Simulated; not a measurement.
# N8, PBE: a self-consistent calculation at fixed positions

Program: an electronic-structure code (development build), plane waves with its own PAW datasets. The cell is strained, with displaced atoms. It was generated, and needn't be a real material.

## Input

Lengths are in Å, energies in eV and positions fractional. Keys for the starting density, mixing and convergence are left out.

```yaml
crystal:
  lattice:
    - [5.71319057, -0.02762771, 0.00227395]
    - [-0.02762771, 5.7739533, 0.02873512]
    - [0.00227395, 0.02873512, 5.78371479]
  atoms:
    - { symbol: "N", position: [0.06143712, 0.06301771, 0.04031909] }
    - { symbol: "N", position: [0.45084731, 0.95169094, 0.53978271] }
    - { symbol: "N", position: [0.57831908, 0.43412257, 0.96375785] }
    - { symbol: "N", position: [0.95000587, 0.53692924, 0.43626596] }
    - { symbol: "N", position: [0.95201745, 0.96170243, 0.94062799] }
    - { symbol: "N", position: [0.5468416, 0.04922047, 0.4315699] }
    - { symbol: "N", position: [0.45467147, 0.54812937, 0.0310149] }
    - { symbol: "N", position: [0.05230883, 0.43532853, 0.54159485] }
kpoints:
  mp_grid: { grid: [3, 3, 3], shift: [0.0, 0.5, 0.5] }
magnetization:
  spin_polarized: false
scf:
  occupations: { method: fermi_dirac }
  lower_state_search: "off"
hamiltonian:
  pseudopotentials: { kind: paw }
  xc: pbe
basis:
  ecutwfc: 420
```

## Result

- Free energy: -3070.0946 eV per cell, -383.7618 eV per atom (its zero depends on the PAW datasets)
- Energy extrapolated to zero smearing: -3070.0946 eV per cell
- Valence electrons: 40
- k-points at the start of the run: 14
- Spin: not polarised

Electrons near each atom are the smooth valence density's integral over a sphere (radii in Å: N 1.02). The spheres may overlap, only waves up to 11 Å⁻¹ are summed, and the values aren't ionic charges.

| Atom | Electrons |
|---|---|
| N 1 | 5.80 |
| N 2 | 5.94 |
| N 3 | 5.74 |
| N 4 | 5.82 |
| N 5 | 5.80 |
| N 6 | 5.94 |
| N 7 | 5.74 |
| N 8 | 5.82 |

Long-wave Fourier components of the smooth valence density, as its integral over the cell times exp(-iG·r), in electrons:

| h k l | d, Å | Re | Im |
|---|---|---|---|
| 0 0 1 | 5.784 | 0.43 | -0.68 |
| 0 1 0 | 5.774 | 0.20 | -1.86 |
| 1 0 0 | 5.713 | 0.13 | 0.37 |
| 0 1 1 | 4.106 | -0.36 | -0.04 |
| 1 -1 0 | 4.081 | -0.64 | -0.11 |
| 1 0 1 | 4.066 | 0.14 | 1.17 |
| 0 1 -1 | 4.066 | 0.04 | -0.71 |
| 1 0 -1 | 4.063 | -0.21 | 0.06 |
| 1 1 0 | 4.042 | -0.32 | -1.76 |
| 1 -1 -1 | 3.344 | 23.9 | -2.47 |
| 1 1 1 | 3.325 | 24.0 | 1.19 |
| 1 -1 1 | 3.324 | 22.9 | 0.35 |
| 1 1 -1 | 3.301 | 23.8 | -1.88 |
| 0 0 2 | 2.892 | 20.4 | 2.34 |

This state isn't known to be the ground state.
